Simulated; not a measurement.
# Pr2Ir4, PBE: a self-consistent calculation at fixed positions

Program: an electronic-structure code (development build), plane waves with its own PAW datasets. The cell is strained, with displaced atoms. It was generated, and needn't be a real material.

## Input

Lengths are in Å, energies in eV and positions fractional. Keys for the starting density, mixing and convergence are left out.

```yaml
crystal:
  lattice:
    - [0.006023, 3.913467, 3.863984]
    - [3.879525, -0.007531, 3.877538]
    - [3.876203, 3.923698, -0.004208]
  atoms:
    - { symbol: Pr, position: [0.992106, 0.997061, 0.010798] }
    - { symbol: Pr, position: [0.251895, 0.25428, 0.269332] }
    - { symbol: Ir, position: [0.610662, 0.618328, 0.635994] }
    - { symbol: Ir, position: [0.157116, 0.625713, 0.613415] }
    - { symbol: Ir, position: [0.64787, 0.618626, 0.118561] }
    - { symbol: Ir, position: [0.61899, 0.114328, 0.64054] }
kpoints:
  mp_grid: { grid: [4, 4, 4], shift: [0.5, 0.0, 0.0] }
magnetization:
  spin_polarized: false
scf:
  occupations: { method: fermi_dirac }
  lower_state_search: "off"
hamiltonian:
  pseudopotentials: { kind: paw }
  xc: pbe
basis:
  ecutwfc: 420
```

## Result

- Free energy: -61613.8005 eV per cell, -10268.9667 eV per atom (its zero depends on the PAW datasets)
- Energy extrapolated to zero smearing: -61613.4244 eV per cell
- Valence electrons: 94
- k-points at the start of the run: 32
- Spin: not polarised

Electrons near each atom are the smooth valence density's integral over a sphere (radii in Å: Pr 1.40, Ir 1.40). The spheres may overlap, only waves up to 11 Å⁻¹ are summed, and the values aren't ionic charges.

| Atom | Electrons |
|---|---|
| Pr 1 | 10.48 |
| Pr 2 | 10.48 |
| Ir 3 | 15.99 |
| Ir 4 | 15.99 |
| Ir 5 | 15.96 |
| Ir 6 | 15.96 |

Long-wave Fourier components of the smooth valence density, as the integral over the cell of the density times exp(-iG·r), in electrons:

| h k l | d, Å | Re | Im |
|---|---|---|---|
| 0 1 0 | 4.501 | -10.5 | 10.2 |
| 0 0 1 | 4.496 | -9.85 | 10.8 |
| 1 1 1 | 4.489 | -11.0 | -7.79 |
| 1 0 0 | 4.480 | -12.0 | 8.88 |
| 1 0 1 | 3.922 | 2.44 | 0.74 |
| 0 1 1 | 3.875 | -0.04 | 0.75 |
| 1 1 0 | 3.873 | 1.55 | 0.66 |
| 0 1 -1 | 2.762 | 9.62 | -0.31 |
| 1 1 2 | 2.757 | 9.35 | -2.80 |
| 1 -1 0 | 2.756 | 9.60 | 1.07 |
| 2 1 1 | 2.750 | 9.89 | -0.43 |
| 1 2 1 | 2.743 | 9.43 | -3.90 |
| 1 0 -1 | 2.736 | 9.72 | 7.88 |
| 1 -1 1 | 2.363 | 11.7 | -16.2 |

This state isn't known to be the ground state. Spin polarisation was switched off, and a magnetic state may lie much lower.
